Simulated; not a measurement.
# TaBr2Pb, PBE0 with spin-orbit coupling: a self-consistent calculation at fixed positions

Program: an electronic-structure code (development build), plane waves with its own PAW datasets. The cell is a known structure type with other elements put in, at an estimated volume. It was generated, and needn't be a real material.

## Input

Lengths are in Å, energies in eV and positions fractional. Keys for the starting density, mixing and convergence are left out.

```yaml
crystal:
  lattice:
    - [3.58781, 0.0, 0.0]
    - [-1.793905, 3.107137, 0.0]
    - [0.0, 0.0, 9.751751]
  atoms:
    - { symbol: Ta, position: [0.3333, 0.6667, 0.5] }
    - { symbol: Br, position: [0.0, 0.0, 0.31] }
    - { symbol: Br, position: [0.0, 0.0, 0.69] }
    - { symbol: Pb, position: [0.0, 0.0, 0.0] }
kpoints:
  mp_grid: { grid: [4, 4, 1], shift: [0, 0, 0] }
magnetization:
  noncollinear: true
  spin_orbit: true
scf:
  occupations: { method: fermi_dirac }
hamiltonian:
  pseudopotentials: { kind: paw_fr }
  xc: pbe0
basis:
  ecutwfc: 420
```

## Result

The hybrid ran on the mesh above. Its free energy and density were then corrected to a 6×6×2 mesh, by adding the change that a PBE run showed between the two meshes.

- Free energy: -27421.1397 eV per cell, -6855.2849 eV per atom (its zero depends on the PAW datasets)
- Valence electrons: 41
- k-points at the start of the run: 7
- Spin: spinor wavefunctions, with every site's spin moment under 0.01 μB

Electrons near each atom are the smooth valence density's integral over a sphere (radii in Å: Ta 1.40, Br 1.40, Pb 1.40). The spheres may overlap, only waves up to 11 Å⁻¹ are summed, and the values aren't ionic charges.

| Atom | Electrons |
|---|---|
| Ta 1 | 10.85 |
| Br 2 | 6.16 |
| Br 3 | 6.16 |
| Pb 4 | 11.99 |

Long-wave Fourier components of the smooth valence density, as its integral over the cell times exp(-iG·r), in electrons:

| h k l | d, Å | Re | Im |
|---|---|---|---|
| 0 0 1 | 9.752 | -3.68 | 0.00 |
| 0 0 2 | 4.876 | 13.3 | 0.00 |
| 0 0 3 | 3.251 | 6.79 | 0.00 |
| 0 1 0 | 3.107 | 10.3 | 5.74 |
| 1 0 0 | 3.107 | 10.3 | -5.74 |
| 1 -1 0 | 3.107 | 10.3 | 5.75 |
| 0 1 1 | 2.961 | 8.52 | -5.43 |
| 0 1 -1 | 2.961 | 8.52 | -5.43 |
| 1 0 1 | 2.961 | 8.52 | 5.43 |
| 1 0 -1 | 2.961 | 8.52 | 5.43 |
| 1 -1 1 | 2.961 | 8.52 | -5.42 |
| 1 -1 -1 | 2.961 | 8.52 | -5.42 |
| 0 1 2 | 2.620 | 0.63 | 4.62 |
| 0 1 -2 | 2.620 | 0.63 | 4.62 |

This state isn't known to be the ground state.
